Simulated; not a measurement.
# Ti2Pr2Ge2, PBE: a self-consistent calculation at fixed positions

Program: an electronic-structure code (development build), plane waves with its own PAW datasets. The cell is strained, with displaced atoms. It was generated, and needn't be a real material.

## Input

Lengths are in Å, energies in eV and positions fractional. Keys for the starting density, mixing and convergence are left out.

```yaml
crystal:
  lattice:
    - [4.202155, -0.025906, 0.0539]
    - [-0.025906, 4.049723, -0.028875]
    - [0.10306, -0.05521, 7.791079]
  atoms:
    - { symbol: Ti, position: [0.774239, 0.272161, 0.006468], spin: 1.0 }
    - { symbol: Ti, position: [0.269824, 0.818971, 0.005737], spin: 1.0 }
    - { symbol: Pr, position: [0.249763, 0.253388, 0.641321], spin: 2.0 }
    - { symbol: Pr, position: [0.730383, 0.77134, 0.329907], spin: 2.0 }
    - { symbol: Ge, position: [0.254721, 0.2508, 0.225662] }
    - { symbol: Ge, position: [0.791297, 0.74755, 0.772696] }
kpoints:
  mp_grid: { grid: [4, 5, 3], shift: [0.5, 0.0, 0.5] }
magnetization:
  spin_polarized: true
scf:
  occupations: { method: fermi_dirac, width: 0.0281 }
hamiltonian:
  pseudopotentials: { kind: paw }
  xc: pbe
basis:
  ecutwfc: 420
```

## Result

- Free energy: -27461.4183 eV per cell, -4576.9030 eV per atom (its zero depends on the PAW datasets)
- Energy extrapolated to zero smearing: -27461.3933 eV per cell
- Valence electrons: 78
- k-points at the start of the run: 30
- Spin: collinear
- Total spin moment of the cell: about 6.0 μB

Electrons near each atom are the smooth valence density's integral over a sphere (radii in Å: Ti 1.40, Pr 1.40, Ge 1.40). The spheres may overlap, only waves up to 11 Å⁻¹ are summed, and the values aren't ionic charges. The spin moments are the program's own, from other spheres that don't overlap.

| Atom | Electrons | Spin moment, μB |
|---|---|---|
| Ti 1 | 10.92 | 0.31 |
| Ti 2 | 10.94 | 0.27 |
| Pr 3 | 10.46 | 2.19 |
| Pr 4 | 10.52 | 2.18 |
| Ge 5 | 13.27 | -0.03 |
| Ge 6 | 13.12 | -0.03 |

Long-wave Fourier components of the smooth valence density, as its integral over the cell times exp(-iG·r), in electrons:

| h k l | d, Å | Re | Im |
|---|---|---|---|
| 0 0 1 | 7.788 | 13.4 | -1.96 |
| 1 0 0 | 4.201 | 1.89 | -0.47 |
| 0 1 0 | 4.049 | 3.21 | -0.81 |
| 0 0 2 | 3.894 | -9.63 | -2.60 |
| 1 0 1 | 3.738 | -8.08 | 4.83 |
| 1 0 -1 | 3.658 | 10.1 | -2.96 |
| 0 1 -1 | 3.613 | 11.6 | 1.45 |
| 0 1 1 | 3.572 | -7.67 | -0.88 |
| 1 -1 0 | 2.933 | 15.6 | -3.44 |
| 1 1 0 | 2.898 | -16.7 | -2.97 |
| 1 0 2 | 2.893 | -16.5 | -1.37 |
| 0 1 -2 | 2.827 | 16.6 | -2.78 |
| 1 0 -2 | 2.820 | 13.0 | -1.64 |
| 0 1 2 | 2.787 | -12.8 | -1.83 |

This state isn't known to be the ground state. An open f shell has many self-consistent states, and a run often ends in a higher one.
